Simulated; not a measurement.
# Cd2F2P2, a composed functional: a self-consistent calculation at fixed positions

Program: an electronic-structure code (development build), plane waves with its own PAW datasets. The cell is a known structure type with other elements put in, at an estimated volume. It was generated, and needn't be a real material.

## Input

Lengths are in Å, energies in eV and positions fractional. Keys for the starting density, mixing and convergence are left out.

```yaml
crystal:
  lattice:
    - [3.959981, 0.0, 0.0]
    - [0.0, 3.959981, 0.0]
    - [0.0, 0.0, 7.102955]
  atoms:
    - { symbol: Cd, position: [0.0, 0.0, 0.0] }
    - { symbol: Cd, position: [0.5, 0.5, 0.0] }
    - { symbol: F, position: [0.5, 0.0, 0.644] }
    - { symbol: F, position: [0.0, 0.5, 0.356] }
    - { symbol: P, position: [0.5, 0.0, 0.188] }
    - { symbol: P, position: [0.0, 0.5, 0.812] }
kpoints:
  mp_grid: { grid: [5, 5, 3], shift: [0.5, 0.5, 0.0] }
magnetization:
  spin_polarized: false
scf:
  occupations: { method: fermi_dirac }
  lower_state_search: "off"
hamiltonian:
  pseudopotentials: { kind: paw }
  xc:
    exchange: { pbe: { weight: 1.0, kappa: 1.265, mu: 0.1695 } }
    correlation: pbe
basis:
  ecutwfc: 420
```

## Result

- Free energy: -19532.4024 eV per cell, -3255.4004 eV per atom (its zero depends on the PAW datasets)
- Energy extrapolated to zero smearing: -19532.3156 eV per cell
- Valence electrons: 64
- k-points at the start of the run: 12
- Spin: not polarised

Electrons near each atom are the smooth valence density's integral over a sphere (radii in Å: Cd 1.40, F 0.96, P 1.39). The spheres may overlap, only waves up to 11 Å⁻¹ are summed, and the values aren't ionic charges.

| Atom | Electrons |
|---|---|
| Cd 1 | 19.30 |
| Cd 2 | 19.30 |
| F 3 | 6.51 |
| F 4 | 6.51 |
| P 5 | 4.51 |
| P 6 | 4.51 |

Long-wave Fourier components of the smooth valence density, as its integral over the cell times exp(-iG·r), in electrons:

| h k l | d, Å | Re | Im |
|---|---|---|---|
| 0 0 1 | 7.103 | 31.3 | 0.00 |
| 0 0 2 | 3.551 | 23.8 | 0.00 |
| 0 1 1 | 3.459 | 0.00 | 5.23 |
| 0 1 -1 | 3.459 | 0.00 | -5.23 |
| 1 0 1 | 3.459 | 0.00 | -5.23 |
| 1 0 -1 | 3.459 | 0.00 | 5.23 |
| 1 1 0 | 2.800 | 12.2 | 0.00 |
| 1 -1 0 | 2.800 | 12.2 | 0.00 |
| 0 1 2 | 2.644 | 0.00 | -11.8 |
| 0 1 -2 | 2.644 | 0.00 | 11.8 |
| 1 0 2 | 2.644 | 0.00 | 11.8 |
| 1 0 -2 | 2.644 | 0.00 | -11.8 |
| 1 1 1 | 2.605 | 29.3 | 0.00 |
| 1 1 -1 | 2.605 | 29.3 | 0.00 |

This state isn't known to be the ground state.
